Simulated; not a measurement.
# Cd2Cr2F12Tm, r2SCAN +U: a self-consistent calculation at fixed positions

Program: an electronic-structure code (development build), plane waves with its own PAW datasets. The cell is a crystal's, with a point defect. It was generated, and needn't be a real material.

## Input

Lengths are in Å, energies in eV and positions fractional. Keys for the starting density, mixing and convergence are left out.

```yaml
crystal:
  lattice:
    - [5.379275, 3.044792, -4.947866]
    - [-2.779494, 4.765114, 0.02675]
    - [2.707072, 1.574752, 5.000083]
  atoms:
    - { symbol: Cd, position: [0.027504, 0.503354, 0.464552], spin: 0.0 }
    - { symbol: Cd, position: [0.478138, 0.017739, 0.993337], spin: 0.0 }
    - { symbol: Cr, position: [0.994953, 0.991017, 0.01985], spin: 3.0 }
    - { symbol: Cr, position: [0.48813, 0.4943, 0.506811], spin: 3.0 }
    - { symbol: F, position: [0.217209, 0.86757, 0.957937], spin: 0.0 }
    - { symbol: F, position: [0.731475, 0.320221, 0.490119], spin: 0.0 }
    - { symbol: F, position: [0.068821, 0.277241, 0.858471], spin: 0.0 }
    - { symbol: F, position: [0.55988, 0.783142, 0.350243], spin: 0.0 }
    - { symbol: F, position: [0.412986, 0.388015, 0.19149], spin: 0.0 }
    - { symbol: F, position: [0.926119, 0.860438, 0.653896], spin: 0.0 }
    - { symbol: F, position: [0.247321, 0.651819, 0.514002], spin: 0.0 }
    - { symbol: F, position: [0.752889, 0.123703, 0.019357], spin: 0.0 }
    - { symbol: F, position: [0.428077, 0.176513, 0.632184], spin: 0.0 }
    - { symbol: F, position: [0.922579, 0.718821, 0.15658], spin: 0.0 }
    - { symbol: F, position: [0.030373, 0.135882, 0.313786], spin: 0.0 }
    - { symbol: F, position: [0.585823, 0.678928, 0.773236], spin: 0.0 }
    - { symbol: Tm, position: [0.275442, 0.503699, 0.884089], spin: 2.0 }
kpoints:
  mp_grid: { grid: [3, 3, 3], shift: [0.0, 0.0, 0.0] }
magnetization:
  spin_polarized: true
scf:
  occupations: { method: fermi_dirac }
hamiltonian:
  pseudopotentials: { kind: paw }
  xc: r2scan
  hubbard:
    projectors: all-electron-ortho-atomic
    sites:
      - { species: Cr, l: d, u_eff: 1.58 }
      - { species: Tm, l: f, u_eff: 2.93 }
basis:
  ecutwfc: 500
```

## Result

- Free energy: -45949.7172 eV per cell, -2702.9245 eV per atom (its zero depends on the PAW datasets)
- Energy extrapolated to zero smearing: -45949.6561 eV per cell
- Valence electrons: 175
- k-points at the start of the run: 14
- Spin: collinear
- Total spin moment of the cell: about 7.5 μB

Electrons near each atom are the smooth valence density's integral over a sphere (radii in Å: Cd 1.40, Cr 1.40, F 0.96, Tm 1.40). The spheres may overlap, only waves up to 11 Å⁻¹ are summed, and the values aren't ionic charges. The spin moments are the program's own, from other spheres that don't overlap.

| Atom | Electrons | Spin moment, μB |
|---|---|---|
| Cd 1 | 18.72 | 0.00 |
| Cd 2 | 18.45 | 0.00 |
| Cr 3 | 13.76 | 2.37 |
| Cr 4 | 13.50 | 2.62 |
| F 5 | 6.81 | 0.01 |
| F 6 | 6.63 | -0.05 |
| F 7 | 6.80 | 0.01 |
| F 8 | 6.69 | 0.00 |
| F 9 | 6.79 | 0.00 |
| F 10 | 6.64 | -0.02 |
| F 11 | 6.81 | 0.01 |
| F 12 | 6.69 | -0.01 |
| F 13 | 6.71 | 0.01 |
| F 14 | 6.76 | 0.03 |
| F 15 | 6.73 | 0.01 |
| F 16 | 6.69 | 0.01 |
| Tm 17 | 21.15 | 1.33 |

Long-wave Fourier components of the smooth valence density, as its integral over the cell times exp(-iG·r), in electrons:

| h k l | d, Å | Re | Im |
|---|---|---|---|
| 1 0 0 | 7.864 | -1.72 | -25.0 |
| 0 0 1 | 5.861 | 11.2 | 9.34 |
| 0 1 0 | 5.516 | -14.7 | 1.14 |
| 1 0 -1 | 4.982 | -18.7 | -4.65 |
| 1 -1 0 | 4.543 | 1.18 | 20.8 |
| 1 1 0 | 4.489 | 4.48 | 24.9 |
| 1 0 1 | 4.460 | 9.78 | -21.8 |
| 0 1 1 | 4.021 | 41.6 | -8.84 |
| 0 1 -1 | 4.013 | 44.1 | 4.95 |
| 2 0 0 | 3.932 | 40.0 | 6.68 |
| 1 -1 -1 | 3.716 | 11.8 | 5.47 |
| 1 1 -1 | 3.679 | 7.30 | 8.22 |
| 1 -1 1 | 3.478 | -4.84 | 8.03 |
| 1 1 1 | 3.458 | -7.25 | 8.97 |

This state isn't known to be the ground state. An open f shell has many self-consistent states, and a run often ends in a higher one.
